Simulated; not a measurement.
# Mo4Pd4Pb2, PBE: a self-consistent calculation at fixed positions

Program: an electronic-structure code (development build), plane waves with its own PAW datasets. The cell is a known structure type with other elements put in, then strained and with its atoms displaced. It was generated, and needn't be a real material.

## Input

Lengths are in Å, energies in eV and positions fractional. Keys for the starting density, mixing and convergence are left out.

```yaml
crystal:
  lattice:
    - [7.047828, -0.108442, -0.038384]
    - [-0.108442, 7.038745, -0.028906]
    - [-0.017987, -0.013546, 3.295205]
  atoms:
    - { symbol: Mo, position: [0.164579, 0.635551, 0.454477] }
    - { symbol: Mo, position: [0.323655, 0.164471, 0.490385] }
    - { symbol: Mo, position: [0.830871, 0.352758, 0.386441] }
    - { symbol: Mo, position: [0.715541, 0.848895, 0.50873] }
    - { symbol: Pd, position: [0.338573, 0.862923, 0.032257] }
    - { symbol: Pd, position: [0.156901, 0.397274, 0.962817] }
    - { symbol: Pd, position: [0.607154, 0.138898, 0.926111] }
    - { symbol: Pd, position: [0.890506, 0.646853, 0.970504] }
    - { symbol: Pb, position: [0.985606, 0.948737, 0.991214] }
    - { symbol: Pb, position: [0.537003, 0.502842, 0.018967] }
kpoints:
  mp_grid: { grid: [3, 3, 6], shift: [0.0, 0.0, 0.0] }
magnetization:
  spin_polarized: false
scf:
  occupations: { method: fermi_dirac, width: 0.0205 }
  lower_state_search: "off"
hamiltonian:
  pseudopotentials: { kind: paw }
  xc: pbe
basis:
  ecutwfc: 420
```

## Result

- Free energy: -71516.7000 eV per cell, -7151.6700 eV per atom (its zero depends on the PAW datasets)
- Energy extrapolated to zero smearing: -71516.6916 eV per cell
- Valence electrons: 156
- k-points at the start of the run: 28
- Spin: not polarised

Electrons near each atom are the smooth valence density's integral over a sphere (radii in Å: Mo 1.40, Pd 1.40, Pb 1.40). The spheres may overlap, only waves up to 11 Å⁻¹ are summed, and the values aren't ionic charges.

| Atom | Electrons |
|---|---|
| Mo 1 | 13.11 |
| Mo 2 | 12.63 |
| Mo 3 | 12.66 |
| Mo 4 | 12.85 |
| Pd 5 | 17.65 |
| Pd 6 | 17.93 |
| Pd 7 | 17.70 |
| Pd 8 | 18.37 |
| Pb 9 | 12.73 |
| Pb 10 | 12.33 |

Long-wave Fourier components of the smooth valence density, as its integral over the cell times exp(-iG·r), in electrons:

| h k l | d, Å | Re | Im |
|---|---|---|---|
| 1 0 0 | 7.045 | 4.70 | -1.84 |
| 0 1 0 | 7.036 | -4.44 | 6.07 |
| 1 -1 0 | 5.057 | -15.8 | -10.8 |
| 1 1 0 | 4.903 | -17.8 | 14.8 |
| 2 0 0 | 3.522 | -11.6 | 0.62 |
| 0 2 0 | 3.518 | 0.75 | 5.33 |
| 0 0 1 | 3.295 | 32.7 | -0.24 |
| 2 -1 0 | 3.189 | 14.0 | 8.30 |
| 1 -2 0 | 3.187 | -5.40 | -9.07 |
| 2 1 0 | 3.112 | -15.4 | 7.76 |
| 1 2 0 | 3.109 | 7.84 | 4.17 |
| 1 0 -1 | 2.997 | 2.07 | -0.55 |
| 0 1 -1 | 2.994 | -4.62 | 0.70 |
| 0 1 1 | 2.974 | 0.25 | 9.05 |

This state isn't known to be the ground state.
